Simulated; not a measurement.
# Si2Co2Ce, a composed functional: a self-consistent calculation at fixed positions

Program: an electronic-structure code (development build), plane waves with its own PAW datasets. The cell is a known structure type with other elements put in, then strained and with its atoms displaced. It was generated, and needn't be a real material.

## Input

Lengths are in Å, energies in eV and positions fractional. Keys for the starting density, mixing and convergence are left out.

```yaml
crystal:
  lattice:
    - [-0.018524, 3.986473, 0.042678]
    - [4.067101, -0.018524, -0.077611]
    - [2.121657, 1.930432, -5.027621]
  atoms:
    - { symbol: Si, position: [0.376903, 0.382403, 0.247787] }
    - { symbol: Si, position: [0.642551, 0.609357, 0.777236] }
    - { symbol: Co, position: [0.680001, 0.254399, 0.53008] }
    - { symbol: Co, position: [0.302186, 0.727407, 0.452408] }
    - { symbol: Ce, position: [0.019409, 0.014208, 0.983271] }
kpoints:
  mp_grid: { grid: [3, 3, 2], shift: [0, 0, 0] }
magnetization:
  spin_polarized: false
scf:
  occupations: { method: fermi_dirac }
hamiltonian:
  pseudopotentials: { kind: paw }
  xc: { exchange: pbesol, correlation: pbesol, exx: { coeff: 0.261 } }
basis:
  ecutwfc: 420
```

## Result

The hybrid ran on the mesh above. Its free energy and density were then corrected to a 5×5×4 mesh, by adding the change that a PBEsol run showed between the two meshes.

- Free energy: -17969.2055 eV per cell, -3593.8411 eV per atom (its zero depends on the PAW datasets)
- Valence electrons: 54
- k-points at the start of the run: 10
- Spin: not polarised

Electrons near each atom are the smooth valence density's integral over a sphere (radii in Å: Si 1.40, Co 1.39, Ce 1.40). The spheres may overlap, only waves up to 11 Å⁻¹ are summed, and the values aren't ionic charges.

| Atom | Electrons |
|---|---|
| Si 1 | 3.83 |
| Si 2 | 3.58 |
| Co 3 | 16.89 |
| Co 4 | 16.90 |
| Ce 5 | 9.23 |

Long-wave Fourier components of the smooth valence density, as its integral over the cell times exp(-iG·r), in electrons:

| h k l | d, Å | Re | Im |
|---|---|---|---|
| 0 0 1 | 5.006 | -20.8 | -0.80 |
| 0 1 1 | 3.818 | 12.8 | 1.27 |
| 1 0 0 | 3.730 | -6.78 | -1.19 |
| 0 1 0 | 3.717 | 1.05 | -0.76 |
| 1 0 1 | 3.676 | 7.15 | 0.72 |
| 1 -1 0 | 2.858 | -16.2 | -0.28 |
| 1 1 1 | 2.834 | -18.5 | -4.80 |
| 0 1 2 | 2.629 | -8.44 | -1.88 |
| 1 0 -1 | 2.586 | 17.6 | -0.71 |
| 1 0 2 | 2.533 | 5.95 | 0.52 |
| 0 1 -1 | 2.532 | -0.05 | -0.56 |
| 1 -1 -1 | 2.528 | 20.1 | -1.37 |
| 0 0 2 | 2.503 | 21.6 | 3.04 |
| 1 1 2 | 2.479 | 24.6 | 4.92 |

This state isn't known to be the ground state.
